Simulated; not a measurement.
# Li2O4Cu2, r2SCAN: a self-consistent calculation at fixed positions

Program: an electronic-structure code (development build), plane waves with its own PAW datasets. The cell is a known structure type with other elements put in, at an estimated volume. It was generated, and needn't be a real material.

## Input

Lengths are in Å, energies in eV and positions fractional. Keys for the starting density, mixing and convergence are left out.

```yaml
crystal:
  lattice:
    - [1.42810395, 2.47355157, 0.0]
    - [-1.42810395, 0.82452017, 4.77325486]
    - [2.85620789, -1.6490314, 4.77325486]
  atoms:
    - { symbol: Li, position: [0.0, 0.0, 0.0] }
    - { symbol: Li, position: [0.5, 0.5, 0.5] }
    - { symbol: O, position: [0.0, 0.468, 0.234] }
    - { symbol: O, position: [0.5, 0.968, 0.734] }
    - { symbol: O, position: [0.0, 0.532, 0.766] }
    - { symbol: O, position: [0.5, 0.032, 0.266] }
    - { symbol: Cu, position: [0.0, 0.0, 0.5] }
    - { symbol: Cu, position: [0.5, 0.5, 0.0] }
kpoints:
  mp_grid: { grid: [6, 5, 4], shift: [0.5, 0.0, 0.5] }
magnetization:
  spin_polarized: true
scf:
  occupations: { method: fermi_dirac }
hamiltonian:
  pseudopotentials: { kind: paw }
  xc: r2scan
basis:
  ecutwfc: 500
```

## Result

- Free energy: -15946.0577 eV per cell, -1993.2572 eV per atom (its zero depends on the PAW datasets)
- Energy extrapolated to zero smearing: -15946.0558 eV per cell
- Valence electrons: 68
- k-points at the start of the run: 30
- Spin: collinear
- Total spin moment of the cell: about 4.0 μB

Electrons near each atom are the smooth valence density's integral over a sphere (radii in Å: Li 1.40, O 0.95, Cu 1.40). The spheres may overlap, only waves up to 11 Å⁻¹ are summed, and the values aren't ionic charges. The spin moments are the program's own, from other spheres that don't overlap.

| Atom | Electrons | Spin moment, μB |
|---|---|---|
| Li 1 | 3.04 | 0.01 |
| Li 2 | 3.04 | 0.01 |
| O 3 | 5.78 | 0.43 |
| O 4 | 5.78 | 0.43 |
| O 5 | 5.78 | 0.43 |
| O 6 | 5.78 | 0.43 |
| Cu 7 | 19.93 | 1.06 |
| Cu 8 | 19.93 | 1.06 |

Long-wave Fourier components of the smooth valence density, as its integral over the cell times exp(-iG·r), in electrons:

| h k l | d, Å | Re | Im |
|---|---|---|---|
| 0 1 1 | 4.773 | -35.1 | 0.00 |
| 1 0 1 | 2.438 | -21.0 | 0.00 |
| 1 0 -1 | 2.438 | -21.0 | 0.00 |
| 0 1 -1 | 2.438 | -21.0 | 0.00 |
| 0 2 2 | 2.387 | 16.4 | 0.00 |
| 1 1 0 | 2.338 | 14.0 | 0.00 |
| 1 -1 0 | 2.338 | 14.0 | 0.00 |
| 0 0 2 | 2.338 | 14.0 | 0.00 |
| 1 -1 -2 | 2.035 | 37.4 | 0.00 |
| 1 1 2 | 2.035 | 37.4 | 0.00 |
| 0 2 0 | 2.035 | 37.4 | 0.00 |
| 1 -2 -1 | 1.872 | -13.3 | 0.00 |
| 1 2 1 | 1.872 | -13.3 | 0.00 |
| 0 1 3 | 1.872 | -13.3 | 0.00 |

This state isn't known to be the ground state.
